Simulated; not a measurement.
# Ru5Gd, a composed functional: a self-consistent calculation at fixed positions

Program: an electronic-structure code (development build), plane waves with its own PAW datasets. The cell is a known structure type with other elements put in, at an estimated volume. It was generated, and needn't be a real material.

## Input

Lengths are in Å, energies in eV and positions fractional. Keys for the starting density, mixing and convergence are left out.

```yaml
crystal:
  lattice:
    - [2.532016, 4.385574, 0.0]
    - [-2.532016, 4.385574, 0.0]
    - [0.0, 0.0, 4.230319]
  atoms:
    - { symbol: Ru, position: [0.5, 0.5, 0.5], spin: 2.0 }
    - { symbol: Ru, position: [0.5, 0.0, 0.5], spin: 2.0 }
    - { symbol: Ru, position: [0.0, 0.5, 0.5], spin: 2.0 }
    - { symbol: Ru, position: [0.3333, 0.3334, 0.0], spin: 2.0 }
    - { symbol: Ru, position: [0.6666, 0.6667, 0.0], spin: 2.0 }
    - { symbol: Gd, position: [0.0, 0.0, 0.0], spin: 7.0 }
kpoints:
  mp_grid: { grid: [4, 4, 4], shift: [0, 0, 0] }
magnetization:
  spin_polarized: true
scf:
  occupations: { method: fermi_dirac }
hamiltonian:
  pseudopotentials: { kind: paw }
  xc:
    exchange: pbe
    correlation: pbe
    exx: [{ coeff: 0.155, omega: 1.101 }, { coeff: 0.032 }]
basis:
  ecutwfc: 420
```

## Result

- Free energy: -38731.6283 eV per cell, -6455.2714 eV per atom (its zero depends on the PAW datasets)
- Energy extrapolated to zero smearing: -38731.5239 eV per cell
- Valence electrons: 98
- k-points at the start of the run: 21
- Spin: collinear
- Total spin moment of the cell: about 4.5 μB

Electrons near each atom are the smooth valence density's integral over a sphere (radii in Å: Ru 1.40, Gd 1.40). The spheres may overlap, only waves up to 11 Å⁻¹ are summed, and the values aren't ionic charges. The spin moments are the program's own, from other spheres that don't overlap.

| Atom | Electrons | Spin moment, μB |
|---|---|---|
| Ru 1 | 15.59 | -0.45 |
| Ru 2 | 15.59 | -0.45 |
| Ru 3 | 15.59 | -0.45 |
| Ru 4 | 15.51 | -0.59 |
| Ru 5 | 15.51 | -0.59 |
| Gd 6 | 15.85 | 7.03 |

Long-wave Fourier components of the smooth valence density, as its integral over the cell times exp(-iG·r), in electrons:

| h k l | d, Å | Re | Im |
|---|---|---|---|
| 0 1 0 | 4.386 | -11.4 | 0.00 |
| 1 0 0 | 4.386 | -11.4 | 0.00 |
| 1 1 0 | 4.386 | -11.4 | 0.00 |
| 0 0 1 | 4.230 | 1.01 | 0.00 |
| 0 1 1 | 3.045 | 10.5 | 0.00 |
| 0 1 -1 | 3.045 | 10.5 | 0.00 |
| 1 0 1 | 3.045 | 10.5 | 0.00 |
| 1 0 -1 | 3.045 | 10.5 | 0.00 |
| 1 1 1 | 3.045 | 10.5 | 0.00 |
| 1 1 -1 | 3.045 | 10.5 | 0.00 |
| 1 -1 0 | 2.532 | 16.8 | 0.01 |
| 1 2 0 | 2.532 | 16.8 | -0.01 |
| 2 1 0 | 2.532 | 16.8 | 0.01 |
| 0 2 0 | 2.193 | 20.7 | 0.00 |

This state isn't known to be the ground state.
